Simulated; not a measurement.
# K2CdSe2O6, a composed functional: a self-consistent calculation at fixed positions

Program: an electronic-structure code (development build), plane waves with its own PAW datasets. The cell is strained, with displaced atoms. It was generated, and needn't be a real material.

## Input

Lengths are in Å, energies in eV and positions fractional. Keys for the starting density, mixing and convergence are left out.

```yaml
crystal:
  lattice:
    - [5.606138, 2.7e-05, -0.002118]
    - [-2.803045, 4.857584, -0.002182]
    - [-0.002363, -3.242544, 6.217234]
  atoms:
    - { symbol: K, position: [0.798318, 0.577366, 0.40826] }
    - { symbol: K, position: [0.174459, 0.365555, 0.590998] }
    - { symbol: Cd, position: [0.031383, 0.964127, 0.003527] }
    - { symbol: Se, position: [0.62808, 0.28342, 0.899708] }
    - { symbol: Se, position: [0.37627, 0.761519, 0.103439] }
    - { symbol: O, position: [0.762461, 0.032692, 0.769182] }
    - { symbol: O, position: [0.747078, 0.528574, 0.766775] }
    - { symbol: O, position: [0.261783, 0.001735, 0.762654] }
    - { symbol: O, position: [0.24927, 0.984225, 0.235634] }
    - { symbol: O, position: [0.723138, 0.959351, 0.222987] }
    - { symbol: O, position: [0.278809, 0.541015, 0.239363] }
kpoints:
  mp_grid: { grid: [4, 4, 3], shift: [0.5, 0.5, 0.5] }
magnetization:
  spin_polarized: false
scf:
  occupations: { method: fermi_dirac }
  lower_state_search: "off"
hamiltonian:
  pseudopotentials: { kind: paw }
  xc: { exchange: { b88: 0.86, slater: 0.14 }, correlation: lyp }
basis:
  ecutwfc: 420
```

## Result

- Free energy: -25626.4730 eV per cell, -2329.6794 eV per atom (its zero depends on the PAW datasets)
- Energy extrapolated to zero smearing: -25626.4730 eV per cell
- Valence electrons: 106
- k-points at the start of the run: 24
- Spin: not polarised

Electrons near each atom are the smooth valence density's integral over a sphere (radii in Å: K 1.40, Cd 1.40, Se 1.40, O 0.95). The spheres may overlap, only waves up to 11 Å⁻¹ are summed, and the values aren't ionic charges.

| Atom | Electrons |
|---|---|
| K 1 | 7.85 |
| K 2 | 7.85 |
| Cd 3 | 19.16 |
| Se 4 | 15.87 |
| Se 5 | 16.86 |
| O 6 | 5.58 |
| O 7 | 5.69 |
| O 8 | 5.68 |
| O 9 | 5.83 |
| O 10 | 5.77 |
| O 11 | 5.69 |

Long-wave Fourier components of the smooth valence density, as its integral over the cell times exp(-iG·r), in electrons:

| h k l | d, Å | Re | Im |
|---|---|---|---|
| 0 0 1 | 6.215 | 31.4 | -0.63 |
| 0 1 -1 | 4.702 | 1.62 | 7.27 |
| 1 -1 0 | 4.699 | 1.24 | -9.14 |
| 1 0 0 | 4.697 | 1.08 | -2.57 |
| 1 0 -1 | 4.309 | 12.1 | -4.58 |
| 1 -1 1 | 4.307 | 13.2 | -5.37 |
| 0 1 0 | 4.306 | 14.4 | 5.05 |
| 0 1 -2 | 3.365 | -15.1 | 5.23 |
| 1 -1 -1 | 3.363 | -14.7 | -8.95 |
| 1 0 1 | 3.360 | -15.9 | -0.15 |
| 0 0 2 | 3.107 | -2.43 | -0.89 |
| 1 0 -2 | 2.959 | 35.8 | -1.23 |
| 1 -1 2 | 2.958 | 34.8 | -5.63 |
| 0 1 1 | 2.956 | 37.9 | 3.14 |

This state isn't known to be the ground state.
